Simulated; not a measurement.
# C4Ir2Si4, BLYP: a self-consistent calculation at fixed positions

Program: an electronic-structure code (development build), plane waves with its own PAW datasets. The cell is a known structure type with other elements put in, at an estimated volume. It was generated, and needn't be a real material.

## Input

Lengths are in Å, energies in eV and positions fractional. Keys for the starting density, mixing and convergence are left out.

```yaml
crystal:
  lattice:
    - [5.482295, 0.0, 0.0]
    - [0.0, 5.482295, 0.0]
    - [0.0, 0.0, 3.886457]
  atoms:
    - { symbol: C, position: [0.1601, 0.6601, 0.5] }
    - { symbol: C, position: [0.3399, 0.1601, 0.5] }
    - { symbol: C, position: [0.8399, 0.3399, 0.5] }
    - { symbol: C, position: [0.6601, 0.8399, 0.5] }
    - { symbol: Ir, position: [0.0, 0.0, 0.0] }
    - { symbol: Ir, position: [0.5, 0.5, 0.0] }
    - { symbol: Si, position: [0.3618, 0.8618, 0.5] }
    - { symbol: Si, position: [0.1382, 0.3618, 0.5] }
    - { symbol: Si, position: [0.6382, 0.1382, 0.5] }
    - { symbol: Si, position: [0.8618, 0.6382, 0.5] }
kpoints:
  mp_grid: { grid: [4, 4, 5], shift: [0.5, 0.5, 0.0] }
magnetization:
  spin_polarized: false
scf:
  occupations: { method: fermi_dirac }
  lower_state_search: "off"
hamiltonian:
  pseudopotentials: { kind: paw }
  xc: blyp
basis:
  ecutwfc: 420
```

## Result

- Free energy: -27467.0009 eV per cell, -2746.7001 eV per atom (its zero depends on the PAW datasets)
- Energy extrapolated to zero smearing: -27466.8949 eV per cell
- Valence electrons: 66
- k-points at the start of the run: 9
- Spin: not polarised

Electrons near each atom are the smooth valence density's integral over a sphere (radii in Å: C 1.06, Ir 1.40, Si 1.40). The spheres may overlap, only waves up to 11 Å⁻¹ are summed, and the values aren't ionic charges.

| Atom | Electrons |
|---|---|
| C 1 | 4.73 |
| C 2 | 4.73 |
| C 3 | 4.73 |
| C 4 | 4.73 |
| Ir 5 | 15.76 |
| Ir 6 | 15.76 |
| Si 7 | 6.02 |
| Si 8 | 6.02 |
| Si 9 | 6.02 |
| Si 10 | 6.02 |

Long-wave Fourier components of the smooth valence density, as its integral over the cell times exp(-iG·r), in electrons:

| h k l | d, Å | Re | Im |
|---|---|---|---|
| 0 0 1 | 3.886 | 4.90 | 0.00 |
| 1 1 0 | 3.877 | 17.9 | 0.00 |
| 1 -1 0 | 3.877 | 17.9 | 0.00 |
| 1 1 1 | 2.745 | 22.4 | 0.00 |
| 1 1 -1 | 2.745 | 22.4 | 0.00 |
| 1 -1 1 | 2.745 | 22.4 | 0.00 |
| 1 -1 -1 | 2.745 | 22.4 | 0.00 |
| 0 2 0 | 2.741 | 13.7 | 0.00 |
| 2 0 0 | 2.741 | 13.7 | 0.00 |
| 1 2 0 | 2.452 | -4.80 | 0.00 |
| 1 -2 0 | 2.452 | 4.80 | 0.00 |
| 2 1 0 | 2.452 | 4.80 | 0.00 |
| 2 -1 0 | 2.452 | -4.80 | 0.00 |
| 0 2 1 | 2.240 | 17.1 | 0.00 |

This state isn't known to be the ground state.
